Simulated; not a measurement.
# Ga2B2O6, LC-ωPBE: a self-consistent calculation at fixed positions

Program: an electronic-structure code (development build), plane waves with its own PAW datasets. The cell is strained, with displaced atoms. It was generated, and needn't be a real material.

## Input

Lengths are in Å, energies in eV and positions fractional. Keys for the starting density, mixing and convergence are left out.

```yaml
crystal:
  lattice:
    - [2.295655, 3.760024, 0.113322]
    - [-2.331264, 3.780582, 0.247021]
    - [-0.126572, -2.298111, 4.622247]
  atoms:
    - { symbol: Ga, position: [0.005538, 0.007693, 0.994586] }
    - { symbol: Ga, position: [0.504369, 0.509543, 0.516793] }
    - { symbol: B, position: [0.255969, 0.241315, 0.756507] }
    - { symbol: B, position: [0.751272, 0.746808, 0.251361] }
    - { symbol: O, position: [0.542407, 0.957872, 0.73899] }
    - { symbol: O, position: [0.252345, 0.538384, 0.739951] }
    - { symbol: O, position: [0.954401, 0.237436, 0.750856] }
    - { symbol: O, position: [0.449695, 0.059337, 0.258334] }
    - { symbol: O, position: [0.747014, 0.441714, 0.249303] }
    - { symbol: O, position: [0.051174, 0.747421, 0.250105] }
kpoints:
  mp_grid: { grid: [3, 3, 3], shift: [0, 0, 0] }
magnetization:
  spin_polarized: false
scf:
  occupations: { method: gaussian, width: 0.0328 }
hamiltonian:
  pseudopotentials: { kind: paw }
  xc: lc_wpbe
basis:
  ecutwfc: 420
```

## Result

The hybrid ran on the mesh above. Its free energy and density were then corrected to a 5×5×4 mesh, by adding the change that a PBE run showed between the two meshes.

- Free energy: -11296.5758 eV per cell, -1129.6576 eV per atom (its zero depends on the PAW datasets)
- Valence electrons: 68
- k-points at the start of the run: 14
- Spin: not polarised

Electrons near each atom are the smooth valence density's integral over a sphere (radii in Å: Ga 1.40, B 1.15, O 0.95). The spheres may overlap, only waves up to 11 Å⁻¹ are summed, and the values aren't ionic charges.

| Atom | Electrons |
|---|---|
| Ga 1 | 13.08 |
| Ga 2 | 13.09 |
| B 3 | 5.93 |
| B 4 | 5.44 |
| O 5 | 6.01 |
| O 6 | 6.04 |
| O 7 | 6.10 |
| O 8 | 5.92 |
| O 9 | 5.99 |
| O 10 | 6.03 |

Long-wave Fourier components of the smooth valence density, as its integral over the cell times exp(-iG·r), in electrons:

| h k l | d, Å | Re | Im |
|---|---|---|---|
| 0 0 1 | 4.721 | -0.85 | 1.42 |
| 0 1 0 | 3.901 | 0.36 | -1.02 |
| 1 0 0 | 3.784 | -0.30 | -0.52 |
| 1 1 -1 | 3.552 | 0.19 | -1.34 |
| 1 1 0 | 3.455 | 12.7 | -1.08 |
| 1 0 -1 | 3.435 | 12.8 | 0.42 |
| 0 1 -1 | 3.312 | 12.1 | -1.05 |
| 0 1 1 | 2.773 | 22.2 | -1.19 |
| 1 0 1 | 2.629 | 22.4 | -0.92 |
| 1 1 -2 | 2.466 | 19.8 | -0.57 |
| 1 1 1 | 2.370 | 0.72 | 0.58 |
| 0 0 2 | 2.360 | -8.60 | -1.63 |
| 1 -1 0 | 2.311 | 6.78 | 0.07 |
| 1 0 -2 | 2.298 | 0.37 | -2.12 |

This state isn't known to be the ground state.
